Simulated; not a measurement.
# O6Bi2La, r2SCAN: a self-consistent calculation at fixed positions

Program: an electronic-structure code (development build), plane waves with its own PAW datasets. The cell is a known structure type with other elements put in, at an estimated volume. It was generated, and needn't be a real material.

## Input

Lengths are in Å, energies in eV and positions fractional. Keys for the starting density, mixing and convergence are left out.

```yaml
crystal:
  lattice:
    - [2.03996, 3.533312, 0.0]
    - [-2.03996, 3.533312, 0.0]
    - [0.0, 0.0, 9.985465]
  atoms:
    - { symbol: O, position: [0.6667, 0.6666, 0.66] }
    - { symbol: O, position: [0.3333, 0.3334, 0.34] }
    - { symbol: O, position: [0.6667, 0.6666, 0.94] }
    - { symbol: O, position: [0.3333, 0.3334, 0.06] }
    - { symbol: Bi, position: [0.6667, 0.6666, 0.357] }
    - { symbol: Bi, position: [0.3333, 0.3334, 0.643] }
    - { symbol: O, position: [0.0, 0.0, 0.21] }
    - { symbol: O, position: [0.0, 0.0, 0.79] }
    - { symbol: La, position: [0.0, 0.0, 0.0] }
kpoints:
  mp_grid: { grid: [5, 5, 2], shift: [0.0, 0.0, 0.0] }
magnetization:
  spin_polarized: false
scf:
  occupations: { method: gaussian, width: 0.289 }
  lower_state_search: "off"
hamiltonian:
  pseudopotentials: { kind: paw }
  xc: r2scan
basis:
  ecutwfc: 500
```

## Result

- Free energy: -34489.6994 eV per cell, -3832.1888 eV per atom (its zero depends on the PAW datasets)
- Energy extrapolated to zero smearing: -34489.4901 eV per cell
- Valence electrons: 77
- k-points at the start of the run: 18
- Spin: not polarised

Electrons near each atom are the smooth valence density's integral over a sphere (radii in Å: O 0.95, Bi 1.40, La 1.40). The spheres may overlap, only waves up to 11 Å⁻¹ are summed, and the values aren't ionic charges.

| Atom | Electrons |
|---|---|
| O 1 | 5.54 |
| O 2 | 5.54 |
| O 3 | 5.47 |
| O 4 | 5.47 |
| Bi 5 | 12.48 |
| Bi 6 | 12.48 |
| O 7 | 5.53 |
| O 8 | 5.53 |
| La 9 | 8.56 |

Long-wave Fourier components of the smooth valence density, as its integral over the cell times exp(-iG·r), in electrons:

| h k l | d, Å | Re | Im |
|---|---|---|---|
| 0 0 1 | 9.986 | 0.26 | 0.00 |
| 0 0 2 | 4.993 | -4.12 | 0.00 |
| 0 1 0 | 3.533 | -3.98 | 0.00 |
| 1 0 0 | 3.533 | -3.96 | 0.00 |
| 1 1 0 | 3.533 | -3.96 | 0.00 |
| 0 1 1 | 3.331 | 12.3 | 0.00 |
| 0 1 -1 | 3.331 | 9.23 | 0.00 |
| 1 0 1 | 3.331 | 12.3 | 0.00 |
| 1 0 -1 | 3.331 | 9.22 | 0.00 |
| 1 1 1 | 3.331 | 9.22 | 0.00 |
| 1 1 -1 | 3.331 | 12.3 | 0.00 |
| 0 0 3 | 3.329 | 27.3 | 0.00 |
| 0 1 2 | 2.884 | -14.6 | 0.00 |
| 0 1 -2 | 2.884 | 7.37 | 0.00 |

This state isn't known to be the ground state.
